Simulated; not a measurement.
# Re2Pd2, PBE: a self-consistent calculation at fixed positions

Program: an electronic-structure code (development build), plane waves with its own PAW datasets. The cell is disordered. It was generated, and needn't be a real material.

## Input

Lengths are in Å, energies in eV and positions fractional. Keys for the starting density, mixing and convergence are left out.

```yaml
crystal:
  lattice:
    - [4.119941, 0.907134, 0.304376]
    - [0.423164, 3.882654, -0.583042]
    - [-0.088672, -0.147749, 3.827785]
  atoms:
    - { symbol: Re, position: [0.962392, 0.187194, 0.292736] }
    - { symbol: Re, position: [0.433871, 0.281523, 0.029515] }
    - { symbol: Pd, position: [0.685865, 0.828165, 0.4942] }
    - { symbol: Pd, position: [0.22464, 0.697785, 0.653705] }
kpoints:
  mp_grid: { grid: [5, 5, 5], shift: [0.5, 0.0, 0.0] }
magnetization:
  spin_polarized: false
scf:
  occupations: { method: fermi_dirac, width: 0.0276 }
  lower_state_search: "off"
hamiltonian:
  pseudopotentials: { kind: paw }
  xc: pbe
basis:
  ecutwfc: 420
```

## Result

- Free energy: -35675.5501 eV per cell, -8918.8875 eV per atom (its zero depends on the PAW datasets)
- Energy extrapolated to zero smearing: -35675.5458 eV per cell
- Valence electrons: 66
- k-points at the start of the run: 63
- Spin: not polarised

Electrons near each atom are the smooth valence density's integral over a sphere (radii in Å: Re 1.40, Pd 1.40). The spheres may overlap, only waves up to 11 Å⁻¹ are summed, and the values aren't ionic charges.

| Atom | Electrons |
|---|---|
| Re 1 | 14.23 |
| Re 2 | 14.15 |
| Pd 3 | 18.33 |
| Pd 4 | 18.14 |

Long-wave Fourier components of the smooth valence density, as its integral over the cell times exp(-iG·r), in electrons:

| h k l | d, Å | Re | Im |
|---|---|---|---|
| 1 0 0 | 4.006 | -2.62 | -2.70 |
| 0 0 1 | 3.743 | -13.8 | -0.99 |
| 0 1 0 | 3.677 | 3.84 | 5.46 |
| 1 1 0 | 3.278 | 1.93 | 8.41 |
| 0 1 -1 | 2.952 | 11.6 | -16.2 |
| 1 0 1 | 2.891 | 5.02 | -12.0 |
| 1 0 -1 | 2.602 | -14.6 | -2.98 |
| 1 1 -1 | 2.601 | 10.5 | 0.29 |
| 0 1 1 | 2.384 | -18.1 | -22.4 |
| 1 -1 0 | 2.360 | 1.13 | 9.75 |
| 1 1 1 | 2.350 | -4.83 | 7.56 |
| 1 -1 1 | 2.202 | 5.63 | -21.6 |
| 2 1 0 | 2.055 | 13.4 | -20.3 |
| 2 0 0 | 2.003 | -5.16 | -2.20 |

This state isn't known to be the ground state.
